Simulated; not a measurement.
# Na2V2F4O4, PBE: a self-consistent calculation at fixed positions

Program: an electronic-structure code (development build), plane waves with its own PAW datasets. The cell matches entry 1000373 of the Crystallography Open Database, at 1.000 times its volume per atom.

## Input

Lengths are in Å, energies in eV and positions fractional. Keys for the starting density, mixing and convergence are left out.

```yaml
crystal:
  lattice:
    - [6.399, 0.0, 0.0]
    - [0.0, 3.59, 0.0]
    - [-2.50369, 0.0, 6.772]
  atoms:
    - { symbol: Na, position: [0.6349, 0.7429, 0.2086] }
    - { symbol: Na, position: [0.3651, 0.2429, 0.7914] }
    - { symbol: V, position: [0.1387, 0.25, 0.2157] }
    - { symbol: V, position: [0.8613, 0.75, 0.7843] }
    - { symbol: F, position: [0.6214, 0.7366, 0.8816] }
    - { symbol: F, position: [0.3786, 0.2366, 0.1184] }
    - { symbol: F, position: [0.1391, 0.7272, 0.7577] }
    - { symbol: F, position: [0.8609, 0.2272, 0.2423] }
    - { symbol: O, position: [0.9052, 0.2321, 0.8573] }
    - { symbol: O, position: [0.0948, 0.7321, 0.1427] }
    - { symbol: O, position: [0.7135, 0.7521, 0.5572] }
    - { symbol: O, position: [0.2865, 0.2521, 0.4428] }
kpoints:
  mp_grid: { grid: [3, 5, 3], shift: [0.0, 0.5, 0.5] }
magnetization:
  spin_polarized: false
scf:
  occupations: { method: fermi_dirac }
  lower_state_search: "off"
hamiltonian:
  pseudopotentials: { kind: paw }
  xc: pbe
basis:
  ecutwfc: 420
```

## Result

- Free energy: -14311.0968 eV per cell, -1192.5914 eV per atom (its zero depends on the PAW datasets)
- Energy extrapolated to zero smearing: -14311.0968 eV per cell
- Valence electrons: 96
- k-points at the start of the run: 15
- Spin: not polarised

Electrons near each atom are the smooth valence density's integral over a sphere (radii in Å: Na 1.40, V 1.40, F 0.96, O 0.95). The spheres may overlap, only waves up to 11 Å⁻¹ are summed, and the values aren't ionic charges.

| Atom | Electrons |
|---|---|
| Na 1 | 8.38 |
| Na 2 | 8.38 |
| V 3 | 14.35 |
| V 4 | 14.35 |
| F 5 | 6.73 |
| F 6 | 6.73 |
| F 7 | 6.73 |
| F 8 | 6.73 |
| O 9 | 5.71 |
| O 10 | 5.71 |
| O 11 | 5.71 |
| O 12 | 5.71 |

Long-wave Fourier components of the smooth valence density, as its integral over the cell times exp(-iG·r), in electrons:

| h k l | d, Å | Re | Im |
|---|---|---|---|
| 0 0 1 | 6.772 | 16.1 | 0.00 |
| 1 0 0 | 6.002 | 9.38 | 0.00 |
| 1 0 -1 | 5.547 | 11.3 | 0.00 |
| 1 0 1 | 3.874 | -6.48 | 0.00 |
| 1 0 -2 | 3.517 | -7.30 | 0.00 |
| 0 0 2 | 3.386 | -33.6 | 0.00 |
| 2 0 -1 | 3.183 | 25.0 | 0.00 |
| 0 1 1 | 3.172 | -18.1 | -0.78 |
| 0 1 -1 | 3.172 | 18.1 | 0.78 |
| 1 1 0 | 3.081 | -25.6 | 0.85 |
| 1 -1 0 | 3.081 | 25.6 | 0.85 |
| 1 1 -1 | 3.014 | 14.7 | -0.01 |
| 1 -1 -1 | 3.014 | -14.7 | -0.01 |
| 2 0 0 | 3.001 | -10.6 | 0.00 |

This state isn't known to be the ground state.
